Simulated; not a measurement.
# Gd4As8Ni4, r2SCAN: a self-consistent calculation at fixed positions

Program: an electronic-structure code (development build), plane waves with its own PAW datasets. The cell is a known structure type with other elements put in, then strained and with its atoms displaced. It was generated, and needn't be a real material.

## Input

Lengths are in Å, energies in eV and positions fractional. Keys for the starting density, mixing and convergence are left out.

```yaml
crystal:
  lattice:
    - [5.82651, -0.050433, -0.081103]
    - [-0.031476, 3.729911, -0.037052]
    - [-0.180204, -0.131908, 12.632294]
  atoms:
    - { symbol: Gd, position: [0.006889, 0.196211, 0.168024] }
    - { symbol: Gd, position: [0.484071, 0.759846, 0.655907] }
    - { symbol: Gd, position: [0.503964, 0.203281, 0.329742] }
    - { symbol: Gd, position: [0.001379, 0.736934, 0.833401] }
    - { symbol: As, position: [0.163297, 0.220525, 0.685121] }
    - { symbol: As, position: [0.355768, 0.784254, 0.197908] }
    - { symbol: As, position: [0.658188, 0.244225, 0.805115] }
    - { symbol: As, position: [0.866893, 0.77583, 0.330927] }
    - { symbol: Ni, position: [0.005575, 0.272857, 0.424057] }
    - { symbol: Ni, position: [0.476641, 0.795233, 0.916176] }
    - { symbol: Ni, position: [0.543629, 0.20121, 0.093386] }
    - { symbol: Ni, position: [0.010642, 0.798712, 0.579431] }
    - { symbol: As, position: [0.193257, 0.217312, 0.96947] }
    - { symbol: As, position: [0.334057, 0.756254, 0.443788] }
    - { symbol: As, position: [0.717568, 0.309648, 0.557574] }
    - { symbol: As, position: [0.777361, 0.686867, 0.041343] }
kpoints:
  mp_grid: { grid: [3, 5, 2], shift: [0.5, 0.5, 0.5] }
magnetization:
  spin_polarized: false
scf:
  occupations: { method: fermi_dirac, width: 0.0141 }
  lower_state_search: standard
hamiltonian:
  pseudopotentials: { kind: paw }
  xc: r2scan
basis:
  ecutwfc: 500
```

## Result

- Free energy: -99657.1824 eV per cell, -6228.5739 eV per atom (its zero depends on the PAW datasets)
- Energy extrapolated to zero smearing: -99657.1780 eV per cell
- Valence electrons: 264
- k-points at the start of the run: 15
- Spin: not polarised

Electrons near each atom are the smooth valence density's integral over a sphere (radii in Å: Gd 1.40, As 1.40, Ni 1.38). The spheres may overlap, only waves up to 11 Å⁻¹ are summed, and the values aren't ionic charges.

| Atom | Electrons |
|---|---|
| Gd 1 | 16.13 |
| Gd 2 | 16.27 |
| Gd 3 | 16.39 |
| Gd 4 | 16.10 |
| As 5 | 14.47 |
| As 6 | 14.50 |
| As 7 | 14.26 |
| As 8 | 14.34 |
| Ni 9 | 17.85 |
| Ni 10 | 17.69 |
| Ni 11 | 17.85 |
| Ni 12 | 17.85 |
| As 13 | 14.24 |
| As 14 | 14.35 |
| As 15 | 14.30 |
| As 16 | 14.31 |

Long-wave Fourier components of the smooth valence density, as its integral over the cell times exp(-iG·r), in electrons:

| h k l | d, Å | Re | Im |
|---|---|---|---|
| 0 0 1 | 12.627 | -4.15 | -1.74 |
| 0 0 2 | 6.313 | 10.6 | -2.22 |
| 1 0 0 | 5.824 | -1.39 | -0.26 |
| 1 0 -1 | 5.347 | -23.4 | -0.22 |
| 1 0 1 | 5.232 | -21.6 | 5.26 |
| 1 0 -2 | 4.343 | 3.59 | 1.06 |
| 1 0 2 | 4.221 | 5.18 | 5.28 |
| 0 0 3 | 4.209 | 3.51 | -0.39 |
| 0 1 0 | 3.729 | 19.6 | 0.65 |
| 0 1 -1 | 3.596 | 21.0 | 3.27 |
| 0 1 1 | 3.556 | -10.2 | -8.21 |
| 1 0 -3 | 3.458 | -23.5 | -1.46 |
| 1 0 3 | 3.366 | -6.98 | -5.67 |
| 0 1 -2 | 3.240 | 1.60 | 6.20 |

This state isn't known to be the ground state.
